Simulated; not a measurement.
# S4Sn2Nb2, PBE: a self-consistent calculation at fixed positions

Program: an electronic-structure code (development build), plane waves with its own PAW datasets. The cell is a crystal's, with a point defect. It was generated, and needn't be a real material.

## Input

Lengths are in Å, energies in eV and positions fractional. Keys for the starting density, mixing and convergence are left out.

```yaml
crystal:
  lattice:
    - [3.353868, 0.000635, 0.011314]
    - [-1.676384, 2.834935, -0.018085]
    - [0.05912, -0.074991, 17.215443]
  atoms:
    - { symbol: S, position: [0.039914, 0.038268, 0.153602] }
    - { symbol: S, position: [0.957513, 0.9812, 0.662218] }
    - { symbol: S, position: [0.062225, 0.976022, 0.355377] }
    - { symbol: Sn, position: [0.041592, 0.984575, 0.859936] }
    - { symbol: Nb, position: [0.36094, 0.724957, 0.236907] }
    - { symbol: Nb, position: [0.603011, 0.329477, 0.75711] }
    - { symbol: S, position: [0.029321, 0.99358, 0.990723] }
    - { symbol: Sn, position: [0.996864, 0.980048, 0.499033] }
kpoints:
  mp_grid: { grid: [6, 6, 1], shift: [0.0, 0.5, 0.0] }
magnetization:
  spin_polarized: false
scf:
  occupations: { method: fermi_dirac }
  lower_state_search: "off"
hamiltonian:
  pseudopotentials: { kind: paw }
  xc: pbe
basis:
  ecutwfc: 420
```

## Result

- Free energy: -24762.8352 eV per cell, -3095.3544 eV per atom (its zero depends on the PAW datasets)
- Energy extrapolated to zero smearing: -24762.7690 eV per cell
- Valence electrons: 78
- k-points at the start of the run: 18
- Spin: not polarised

Electrons near each atom are the smooth valence density's integral over a sphere (radii in Å: S 1.32, Sn 1.40, Nb 1.40). The spheres may overlap, only waves up to 11 Å⁻¹ are summed, and the values aren't ionic charges.

| Atom | Electrons |
|---|---|
| S 1 | 5.56 |
| S 2 | 5.43 |
| S 3 | 5.31 |
| Sn 4 | 12.80 |
| Nb 5 | 11.40 |
| Nb 6 | 11.68 |
| S 7 | 5.18 |
| Sn 8 | 12.16 |

Long-wave Fourier components of the smooth valence density, as the integral over the cell of the density times exp(-iG·r), in electrons:

| h k l | d, Å | Re | Im |
|---|---|---|---|
| 0 0 1 | 17.215 | -0.82 | 6.42 |
| 0 0 2 | 8.607 | -13.3 | 7.94 |
| 0 0 3 | 5.738 | -16.7 | 3.23 |
| 0 0 4 | 4.304 | 13.4 | 2.60 |
| 0 0 5 | 3.443 | -4.00 | -4.05 |
| 1 0 0 | 2.887 | 15.3 | -4.22 |
| 1 -1 0 | 2.886 | 19.2 | -6.74 |
| 0 0 6 | 2.869 | 8.88 | -7.14 |
| 1 -1 1 | 2.851 | 9.71 | 6.60 |
| 1 0 1 | 2.848 | -11.3 | 0.94 |
| 1 0 -1 | 2.847 | 6.32 | -5.35 |
| 1 -1 -1 | 2.842 | -14.2 | -8.17 |
| 0 1 0 | 2.835 | 20.5 | 2.48 |
| 0 1 -1 | 2.801 | -12.7 | -3.05 |

This state isn't known to be the ground state.
